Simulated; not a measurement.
# Te8P2Ag6, a composed functional: a self-consistent calculation at fixed positions

Program: an electronic-structure code (development build), plane waves with its own PAW datasets. The cell is a known structure type with other elements put in, at an estimated volume. It was generated, and needn't be a real material.

## Input

Lengths are in Å, energies in eV and positions fractional. Keys for the starting density, mixing and convergence are left out.

```yaml
crystal:
  lattice:
    - [8.095666, 0.0, 0.0]
    - [0.0, 7.012243, 0.0]
    - [0.0, 0.0, 6.716381]
  atoms:
    - { symbol: Te, position: [0.5, 0.35974, 0.13075] }
    - { symbol: Te, position: [0.0, 0.64026, 0.63075] }
    - { symbol: Te, position: [0.2565, 0.13423, 0.63259] }
    - { symbol: Te, position: [0.2435, 0.86577, 0.13259] }
    - { symbol: Te, position: [0.7435, 0.13423, 0.63259] }
    - { symbol: Te, position: [0.7565, 0.86577, 0.13259] }
    - { symbol: P, position: [0.5, 0.67035, 0.9906] }
    - { symbol: P, position: [0.0, 0.32965, 0.4906] }
    - { symbol: Ag, position: [0.5, 0.35189, 0.49937] }
    - { symbol: Ag, position: [0.0, 0.64811, 0.99937] }
    - { symbol: Te, position: [0.5, 0.68123, 0.65521] }
    - { symbol: Te, position: [0.0, 0.31877, 0.15521] }
    - { symbol: Ag, position: [0.2536, 0.17207, 0.9864] }
    - { symbol: Ag, position: [0.2464, 0.82793, 0.4864] }
    - { symbol: Ag, position: [0.7464, 0.17207, 0.9864] }
    - { symbol: Ag, position: [0.7536, 0.82793, 0.4864] }
kpoints:
  mp_grid: { grid: [3, 3, 3], shift: [0.5, 0.0, 0.0] }
magnetization:
  spin_polarized: false
scf:
  occupations: { method: fermi_dirac }
  lower_state_search: "off"
hamiltonian:
  pseudopotentials: { kind: paw }
  xc: { exchange: slater, correlation: pbe }
basis:
  ecutwfc: 420
```

## Result

- Free energy: -99990.0978 eV per cell, -6249.3811 eV per atom (its zero depends on the PAW datasets)
- Energy extrapolated to zero smearing: -99990.0391 eV per cell
- Valence electrons: 252
- k-points at the start of the run: 8
- Spin: not polarised

Electrons near each atom are the smooth valence density's integral over a sphere (radii in Å: Te 1.40, P 1.39, Ag 1.40). The spheres may overlap, only waves up to 11 Å⁻¹ are summed, and the values aren't ionic charges.

| Atom | Electrons |
|---|---|
| Te 1 | 14.37 |
| Te 2 | 14.37 |
| Te 3 | 14.39 |
| Te 4 | 14.39 |
| Te 5 | 14.39 |
| Te 6 | 14.39 |
| P 7 | 4.73 |
| P 8 | 4.73 |
| Ag 9 | 18.36 |
| Ag 10 | 18.36 |
| Te 11 | 14.44 |
| Te 12 | 14.44 |
| Ag 13 | 18.63 |
| Ag 14 | 18.63 |
| Ag 15 | 18.63 |
| Ag 16 | 18.63 |

Long-wave Fourier components of the smooth valence density, as its integral over the cell times exp(-iG·r), in electrons:

| h k l | d, Å | Re | Im |
|---|---|---|---|
| 0 1 0 | 7.012 | 15.9 | 0.00 |
| 1 1 0 | 5.300 | 0.00 | 19.6 |
| 1 -1 0 | 5.300 | 0.00 | -19.6 |
| 1 0 1 | 5.169 | 22.6 | -4.41 |
| 1 0 -1 | 5.169 | 22.6 | 4.41 |
| 0 1 1 | 4.850 | -0.91 | -25.6 |
| 0 1 -1 | 4.850 | 0.91 | -25.6 |
| 1 1 1 | 4.161 | -10.5 | -3.65 |
| 1 1 -1 | 4.161 | -10.5 | 3.65 |
| 1 -1 1 | 4.161 | -10.5 | -3.65 |
| 1 -1 -1 | 4.161 | -10.5 | 3.65 |
| 2 0 0 | 4.048 | -24.4 | 0.00 |
| 0 2 0 | 3.506 | -63.9 | 0.00 |
| 2 1 0 | 3.506 | -95.1 | 0.00 |

This state isn't known to be the ground state.
